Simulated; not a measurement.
# Mn2W2O8, PBE +U: a self-consistent calculation at fixed positions

Program: an electronic-structure code (development build), plane waves with its own PAW datasets. The cell matches entry 9013908 of the Crystallography Open Database, at 1.015 times its volume per atom.

## Input

Lengths are in Å, energies in eV and positions fractional. Keys for the starting density, mixing and convergence are left out.

```yaml
crystal:
  lattice:
    - [4.85128331, 0.0, 0.0]
    - [0.0, 5.78914248, 0.0]
    - [-0.09990567, 0.0, 5.0204155]
  atoms:
    - { symbol: Mn, position: [0.5, 0.6849, 0.25], spin: 4.5 }
    - { symbol: Mn, position: [0.5, 0.3151, 0.75], spin: -4.5 }
    - { symbol: W, position: [0.0, 0.18, 0.25], spin: 1.0 }
    - { symbol: W, position: [0.0, 0.82, 0.75], spin: -1.0 }
    - { symbol: O, position: [0.211, 0.102, 0.941] }
    - { symbol: O, position: [0.789, 0.102, 0.559] }
    - { symbol: O, position: [0.789, 0.898, 0.059] }
    - { symbol: O, position: [0.211, 0.898, 0.441] }
    - { symbol: O, position: [0.25, 0.375, 0.392] }
    - { symbol: O, position: [0.75, 0.375, 0.108] }
    - { symbol: O, position: [0.75, 0.625, 0.608] }
    - { symbol: O, position: [0.25, 0.625, 0.892] }
kpoints:
  mp_grid: { grid: [4, 3, 4], shift: [0.5, 0.0, 0.0] }
magnetization:
  spin_polarized: true
scf:
  occupations: { method: fermi_dirac, width: 0.0139 }
hamiltonian:
  pseudopotentials: { kind: paw }
  xc: pbe
  hubbard:
    projectors: all-electron-ortho-atomic
    sites:
      - { species: Mn, l: d, u_eff: 4.9 }
      - { species: W, l: d, u_eff: 0.87 }
basis:
  ecutwfc: 420
```

## Result

- Free energy: -33106.9779 eV per cell, -2758.9148 eV per atom (its zero depends on the PAW datasets)
- Energy extrapolated to zero smearing: -33106.9779 eV per cell
- Valence electrons: 106
- k-points at the start of the run: 16
- Spin: collinear
- Total spin moment of the cell: about 0.0 μB

Electrons near each atom are the smooth valence density's integral over a sphere (radii in Å: Mn 1.40, W 1.40, O 0.95). The spheres may overlap, only waves up to 11 Å⁻¹ are summed, and the values aren't ionic charges. The spin moments are the program's own, from other spheres that don't overlap.

| Atom | Electrons | Spin moment, μB |
|---|---|---|
| Mn 1 | 14.03 | 4.19 |
| Mn 2 | 14.03 | -4.19 |
| W 3 | 13.53 | -0.01 |
| W 4 | 13.53 | 0.01 |
| O 5 | 5.78 | 0.00 |
| O 6 | 5.78 | 0.00 |
| O 7 | 5.78 | 0.00 |
| O 8 | 5.78 | 0.00 |
| O 9 | 5.79 | 0.00 |
| O 10 | 5.79 | 0.00 |
| O 11 | 5.79 | 0.00 |
| O 12 | 5.79 | 0.00 |

Long-wave Fourier components of the smooth valence density, as its integral over the cell times exp(-iG·r), in electrons:

| h k l | d, Å | Re | Im |
|---|---|---|---|
| 0 1 0 | 5.789 | 1.22 | 0.00 |
| 1 0 0 | 4.850 | 0.78 | 0.00 |
| 0 1 1 | 3.793 | 0.63 | 0.00 |
| 0 1 -1 | 3.793 | -0.63 | 0.00 |
| 1 1 0 | 3.718 | 20.3 | 0.00 |
| 1 -1 0 | 3.718 | 20.3 | 0.00 |
| 1 1 -1 | 3.010 | 31.0 | 0.00 |
| 1 -1 -1 | 3.010 | -31.0 | 0.00 |
| 1 1 1 | 2.966 | -30.3 | 0.00 |
| 1 -1 1 | 2.966 | 30.3 | 0.00 |
| 0 2 0 | 2.895 | -17.6 | 0.00 |
| 0 0 2 | 2.510 | -14.9 | 0.00 |
| 0 2 1 | 2.508 | -6.96 | 0.00 |
| 0 2 -1 | 2.508 | 6.96 | 0.00 |

This state isn't known to be the ground state.
